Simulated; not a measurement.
# Cu4Si2Zr3, HSE06: a self-consistent calculation at fixed positions

Program: an electronic-structure code (development build), plane waves with its own PAW datasets. The cell is strained, with displaced atoms. It was generated, and needn't be a real material.

## Input

Lengths are in Å, energies in eV and positions fractional. Keys for the starting density, mixing and convergence are left out.

```yaml
crystal:
  lattice:
    - [3.235319, 5.537619, 0.045068]
    - [-3.171593, 5.500827, -0.064991]
    - [0.068744, -0.007185, 4.053443]
  atoms:
    - { symbol: Cu, position: [0.009901, 0.991102, 0.506653] }
    - { symbol: Cu, position: [0.246477, 0.748138, 0.99599] }
    - { symbol: Cu, position: [0.756546, 0.997184, 0.001073] }
    - { symbol: Cu, position: [0.997864, 0.252833, 3.0e-06] }
    - { symbol: Si, position: [0.336103, 0.334031, 0.022035] }
    - { symbol: Si, position: [0.670033, 0.66128, 0.99866] }
    - { symbol: Zr, position: [0.579704, 0.422203, 0.494466] }
    - { symbol: Zr, position: [0.412317, 0.010463, 0.496241] }
    - { symbol: Zr, position: [0.001008, 0.579436, 0.505286] }
kpoints:
  mp_grid: { grid: [2, 2, 3], shift: [0, 0, 0] }
magnetization:
  spin_polarized: false
scf:
  occupations: { method: fermi_dirac }
hamiltonian:
  pseudopotentials: { kind: paw }
  xc: hse06
basis:
  ecutwfc: 420
```

## Result

The hybrid ran on the mesh above. Its free energy and density were then corrected to a 3×3×5 mesh, by adding the change that a PBE run showed between the two meshes.

- Free energy: -40332.2818 eV per cell, -4481.3646 eV per atom (its zero depends on the PAW datasets)
- Valence electrons: 120
- k-points at the start of the run: 8
- Spin: not polarised

Electrons near each atom are the smooth valence density's integral over a sphere (radii in Å: Cu 1.40, Si 1.40, Zr 1.40). The spheres may overlap, only waves up to 11 Å⁻¹ are summed, and the values aren't ionic charges.

| Atom | Electrons |
|---|---|
| Cu 1 | 18.82 |
| Cu 2 | 18.80 |
| Cu 3 | 18.76 |
| Cu 4 | 18.79 |
| Si 5 | 3.71 |
| Si 6 | 3.68 |
| Zr 7 | 9.99 |
| Zr 8 | 9.98 |
| Zr 9 | 9.99 |

Long-wave Fourier components of the smooth valence density, as its integral over the cell times exp(-iG·r), in electrons:

| h k l | d, Å | Re | Im |
|---|---|---|---|
| 1 0 0 | 5.567 | 26.3 | -1.28 |
| 1 1 0 | 5.519 | 25.3 | 0.55 |
| 0 1 0 | 5.511 | 24.2 | 0.70 |
| 0 0 1 | 4.052 | 13.1 | 0.50 |
| 1 0 1 | 3.320 | 4.73 | 2.83 |
| 0 1 -1 | 3.314 | 3.96 | -0.70 |
| 1 1 -1 | 3.272 | 3.76 | -0.27 |
| 1 1 1 | 3.260 | 3.97 | 1.39 |
| 1 0 -1 | 3.233 | 3.95 | 0.22 |
| 0 1 1 | 3.217 | 2.25 | 0.25 |
| 2 1 0 | 3.206 | -4.14 | -18.7 |
| 1 -1 0 | 3.202 | -4.25 | 16.2 |
| 1 2 0 | 3.174 | -5.92 | 20.5 |
| 2 0 0 | 2.784 | 9.59 | -0.60 |

This state isn't known to be the ground state.
